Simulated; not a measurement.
# RbScS2, PBE: a self-consistent calculation at fixed positions

Program: an electronic-structure code (development build), plane waves with its own PAW datasets. The cell is strained, with displaced atoms. It was generated, and needn't be a real material.

## Input

Lengths are in Å, energies in eV and positions fractional. Keys for the starting density, mixing and convergence are left out.

```yaml
crystal:
  lattice:
    - [1.913985, 3.412644, -0.012943]
    - [-1.886733, 3.396911, -0.029548]
    - [0.023659, -2.318223, 7.439154]
  atoms:
    - { symbol: Rb, position: [0.114247, 0.915671, 0.990951] }
    - { symbol: Sc, position: [0.530082, 0.469132, 0.507757] }
    - { symbol: S, position: [0.233747, 0.181956, 0.698075] }
    - { symbol: S, position: [0.714624, 0.812777, 0.303314] }
kpoints:
  mp_grid: { grid: [6, 6, 3], shift: [0.5, 0.5, 0.5] }
magnetization:
  spin_polarized: false
scf:
  occupations: { method: fermi_dirac }
  lower_state_search: "off"
hamiltonian:
  pseudopotentials: { kind: paw }
  xc: pbe
basis:
  ecutwfc: 420
```

## Result

- Free energy: -7213.6730 eV per cell, -1803.4182 eV per atom (its zero depends on the PAW datasets)
- Energy extrapolated to zero smearing: -7213.6730 eV per cell
- Valence electrons: 32
- k-points at the start of the run: 54
- Spin: not polarised

Electrons near each atom are the smooth valence density's integral over a sphere (radii in Å: Rb 1.40, Sc 1.40, S 1.32). The spheres may overlap, only waves up to 11 Å⁻¹ are summed, and the values aren't ionic charges.

| Atom | Electrons |
|---|---|
| Rb 1 | 7.54 |
| Sc 2 | 9.47 |
| S 3 | 5.42 |
| S 4 | 5.38 |

Long-wave Fourier components of the smooth valence density, as its integral over the cell times exp(-iG·r), in electrons:

| h k l | d, Å | Re | Im |
|---|---|---|---|
| 0 0 1 | 7.424 | -5.56 | 0.90 |
| 0 0 2 | 3.712 | 6.68 | -0.05 |
| 1 1 -1 | 3.372 | -2.31 | -1.54 |
| 1 0 0 | 3.294 | -3.42 | -1.88 |
| 0 1 0 | 3.264 | -0.02 | 1.08 |
| 1 1 0 | 3.244 | 5.52 | -1.85 |
| 1 0 -1 | 3.189 | 4.31 | -5.02 |
| 0 1 -1 | 3.182 | 4.44 | 3.52 |
| 1 1 -2 | 2.921 | 14.8 | 0.36 |
| 1 0 1 | 2.860 | 13.6 | -3.06 |
| 0 1 1 | 2.826 | 12.6 | 3.03 |
| 1 1 1 | 2.688 | 0.55 | 0.26 |
| 0 1 -2 | 2.673 | -1.14 | -0.19 |
| 1 0 -2 | 2.665 | -0.50 | -1.57 |

This state isn't known to be the ground state.
